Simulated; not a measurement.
# Mn2O2, revPBE: a self-consistent calculation at fixed positions

Program: an electronic-structure code (development build), plane waves with its own PAW datasets. The cell is strained, with displaced atoms. It was generated, and needn't be a real material.

## Input

Lengths are in Å, energies in eV and positions fractional. Keys for the starting density, mixing and convergence are left out.

```yaml
crystal:
  lattice:
    - [-2.034275, 4.369085, 2.14034]
    - [2.16973, 0.037326, 2.201143]
    - [2.128142, 2.19202, 0.078914]
  atoms:
    - { symbol: Mn, position: [0.019136, 0.988814, 0.046399], spin: 4.5 }
    - { symbol: Mn, position: [0.463398, 0.567687, 0.89843], spin: -4.5 }
    - { symbol: O, position: [0.228953, 0.80113, 0.417897] }
    - { symbol: O, position: [0.791253, 0.305126, 0.442546] }
kpoints:
  mp_grid: { grid: [4, 7, 7], shift: [0.5, 0.0, 0.0] }
magnetization:
  spin_polarized: true
  magnetic_field: -96.75
scf:
  occupations: { method: fermi_dirac }
hamiltonian:
  pseudopotentials: { kind: paw }
  xc: revpbe
basis:
  ecutwfc: 420
```

## Result

- Free energy: -8940.7102 eV per cell, -2235.1776 eV per atom (its zero depends on the PAW datasets)
- Energy extrapolated to zero smearing: -8940.7070 eV per cell
- Valence electrons: 42
- k-points at the start of the run: 98
- Spin: collinear
- Total spin moment of the cell: about 0.0 μB

Electrons near each atom are the smooth valence density's integral over a sphere (radii in Å: Mn 1.40, O 0.95). The spheres may overlap, only waves up to 11 Å⁻¹ are summed, and the values aren't ionic charges. The spin moments are the program's own, from other spheres that don't overlap.

| Atom | Electrons | Spin moment, μB |
|---|---|---|
| Mn 1 | 15.36 | 3.19 |
| Mn 2 | 14.41 | -3.67 |
| O 3 | 5.87 | 0.02 |
| O 4 | 5.70 | 0.05 |

Long-wave Fourier components of the smooth valence density, as its integral over the cell times exp(-iG·r), in electrons:

| h k l | d, Å | Re | Im |
|---|---|---|---|
| 1 0 0 | 4.886 | 2.34 | -4.53 |
| 0 1 1 | 2.608 | 0.68 | -3.98 |
| 0 1 0 | 2.605 | 0.70 | 4.60 |
| 1 0 1 | 2.596 | 0.53 | -11.8 |
| 1 1 1 | 2.550 | 9.59 | 0.56 |
| 1 -1 0 | 2.492 | 8.89 | 1.80 |
| 2 0 0 | 2.443 | 9.87 | 2.77 |
| 0 0 1 | 2.427 | 9.02 | -0.44 |
| 2 0 1 | 2.178 | 16.5 | 5.02 |
| 1 1 0 | 2.144 | 22.1 | -4.49 |
| 1 -1 -1 | 2.113 | 22.4 | -0.13 |
| 2 1 1 | 2.022 | -2.02 | -8.17 |
| 2 -1 0 | 1.967 | 0.20 | -8.54 |
| 1 0 -1 | 1.907 | -0.12 | 4.45 |

This state isn't known to be the ground state.
